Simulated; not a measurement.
# Co3S2Sn2, r2SCAN: a self-consistent calculation at fixed positions

Program: an electronic-structure code (development build), plane waves with its own PAW datasets. The cell is strained, with displaced atoms. It was generated, and needn't be a real material.

## Input

Lengths are in Å, energies in eV and positions fractional. Keys for the starting density, mixing and convergence are left out.

```yaml
crystal:
  lattice:
    - [2.617229, 4.550494, 0.008682]
    - [-2.625073, 4.555023, -0.00532]
    - [0.014051, -3.033584, 4.292837]
  atoms:
    - { symbol: Co, position: [0.997367, 0.023933, 0.513538] }
    - { symbol: Co, position: [0.506294, 0.004867, 0.477399] }
    - { symbol: Co, position: [0.00361, 0.492542, 0.481892] }
    - { symbol: S, position: [0.236432, 0.334022, 0.887633] }
    - { symbol: S, position: [0.713063, 0.713854, 0.169191] }
    - { symbol: Sn, position: [0.446113, 0.505925, 0.460852] }
    - { symbol: Sn, position: [0.030715, 0.976032, 0.027892] }
kpoints:
  mp_grid: { grid: [4, 4, 4], shift: [0.5, 0.5, 0.0] }
magnetization:
  spin_polarized: false
scf:
  occupations: { method: gaussian, width: 0.0886 }
  lower_state_search: "off"
hamiltonian:
  pseudopotentials: { kind: paw }
  xc: r2scan
basis:
  ecutwfc: 500
```

## Result

- Free energy: -29283.8013 eV per cell, -4183.4002 eV per atom (its zero depends on the PAW datasets)
- Energy extrapolated to zero smearing: -29283.7860 eV per cell
- Valence electrons: 91
- k-points at the start of the run: 32
- Spin: not polarised

Electrons near each atom are the smooth valence density's integral over a sphere (radii in Å: Co 1.39, S 1.32, Sn 1.40). The spheres may overlap, only waves up to 11 Å⁻¹ are summed, and the values aren't ionic charges.

| Atom | Electrons |
|---|---|
| Co 1 | 17.30 |
| Co 2 | 17.42 |
| Co 3 | 17.51 |
| S 4 | 5.70 |
| S 5 | 6.07 |
| Sn 6 | 12.48 |
| Sn 7 | 12.39 |

Long-wave Fourier components of the smooth valence density, as its integral over the cell times exp(-iG·r), in electrons:

| h k l | d, Å | Re | Im |
|---|---|---|---|
| 0 0 1 | 4.294 | -38.3 | -7.75 |
| 1 1 -1 | 4.292 | 12.3 | -3.24 |
| 1 0 0 | 4.288 | 14.4 | -5.03 |
| 0 1 0 | 4.282 | 11.4 | -0.96 |
| 0 1 -1 | 3.722 | -2.07 | 2.57 |
| 1 1 0 | 3.719 | -1.57 | 1.14 |
| 1 0 -1 | 3.702 | -0.22 | -3.16 |
| 1 0 1 | 2.633 | 3.84 | 2.30 |
| 1 2 -1 | 2.629 | 6.16 | 2.33 |
| 1 1 -2 | 2.628 | 5.34 | 8.74 |
| 2 1 -1 | 2.625 | 6.04 | 5.66 |
| 0 1 1 | 2.623 | 4.48 | 3.86 |
| 1 -1 0 | 2.621 | 5.10 | 4.23 |
| 0 1 -2 | 2.246 | 7.89 | 4.32 |

This state isn't known to be the ground state.
